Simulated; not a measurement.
# Ti4C2S2, r2SCAN: a self-consistent calculation at fixed positions

Program: an electronic-structure code (development build), plane waves with its own PAW datasets. The cell matches entry 9008971 of the Crystallography Open Database, at 1.019 times its volume per atom.

## Input

Lengths are in Å, energies in eV and positions fractional. Keys for the starting density, mixing and convergence are left out.

```yaml
crystal:
  lattice:
    - [3.23055181, 0.0, 0.0]
    - [-1.61527591, 2.79773838, 0.0]
    - [0.0, 0.0, 11.27170726]
  atoms:
    - { symbol: Ti, position: [0.33333, 0.66667, 0.099] }
    - { symbol: Ti, position: [0.66666, 0.33333, 0.599] }
    - { symbol: Ti, position: [0.33333, 0.66667, 0.401] }
    - { symbol: Ti, position: [0.66667, 0.33334, 0.901] }
    - { symbol: C, position: [0.0, 0.0, 0.0] }
    - { symbol: C, position: [0.0, 0.0, 0.5] }
    - { symbol: S, position: [0.66667, 0.33333, 0.25] }
    - { symbol: S, position: [0.33334, 0.66667, 0.75] }
kpoints:
  mp_grid: { grid: [6, 6, 2], shift: [0.0, 0.0, 0.0] }
magnetization:
  spin_polarized: false
scf:
  occupations: { method: fermi_dirac }
  lower_state_search: "off"
hamiltonian:
  pseudopotentials: { kind: paw }
  xc: r2scan
basis:
  ecutwfc: 500
```

## Result

- Free energy: -12343.9705 eV per cell, -1542.9963 eV per atom (its zero depends on the PAW datasets)
- Energy extrapolated to zero smearing: -12343.9415 eV per cell
- Valence electrons: 68
- k-points at the start of the run: 14
- Spin: not polarised

Electrons near each atom are the smooth valence density's integral over a sphere (radii in Å: Ti 1.40, C 1.06, S 1.32). The spheres may overlap, only waves up to 11 Å⁻¹ are summed, and the values aren't ionic charges.

| Atom | Electrons |
|---|---|
| Ti 1 | 11.23 |
| Ti 2 | 11.23 |
| Ti 3 | 11.23 |
| Ti 4 | 11.23 |
| C 5 | 3.93 |
| C 6 | 3.93 |
| S 7 | 5.63 |
| S 8 | 5.63 |

Long-wave Fourier components of the smooth valence density, as its integral over the cell times exp(-iG·r), in electrons:

| h k l | d, Å | Re | Im |
|---|---|---|---|
| 0 0 2 | 5.636 | 10.6 | 0.00 |
| 0 0 4 | 2.818 | -12.5 | 0.00 |
| 0 1 0 | 2.798 | -11.5 | 0.00 |
| 1 0 0 | 2.798 | -11.5 | 0.00 |
| 1 -1 0 | 2.798 | -11.5 | 0.00 |
| 0 1 1 | 2.715 | 9.67 | 0.00 |
| 0 1 -1 | 2.715 | -9.67 | 0.00 |
| 1 0 1 | 2.715 | -9.67 | 0.00 |
| 1 0 -1 | 2.715 | 9.67 | 0.00 |
| 1 -1 1 | 2.715 | 9.67 | 0.00 |
| 1 -1 -1 | 2.715 | -9.67 | 0.00 |
| 0 1 2 | 2.506 | 1.66 | 0.00 |
| 0 1 -2 | 2.506 | 1.66 | 0.00 |
| 1 0 2 | 2.506 | 1.66 | 0.00 |

This state isn't known to be the ground state.
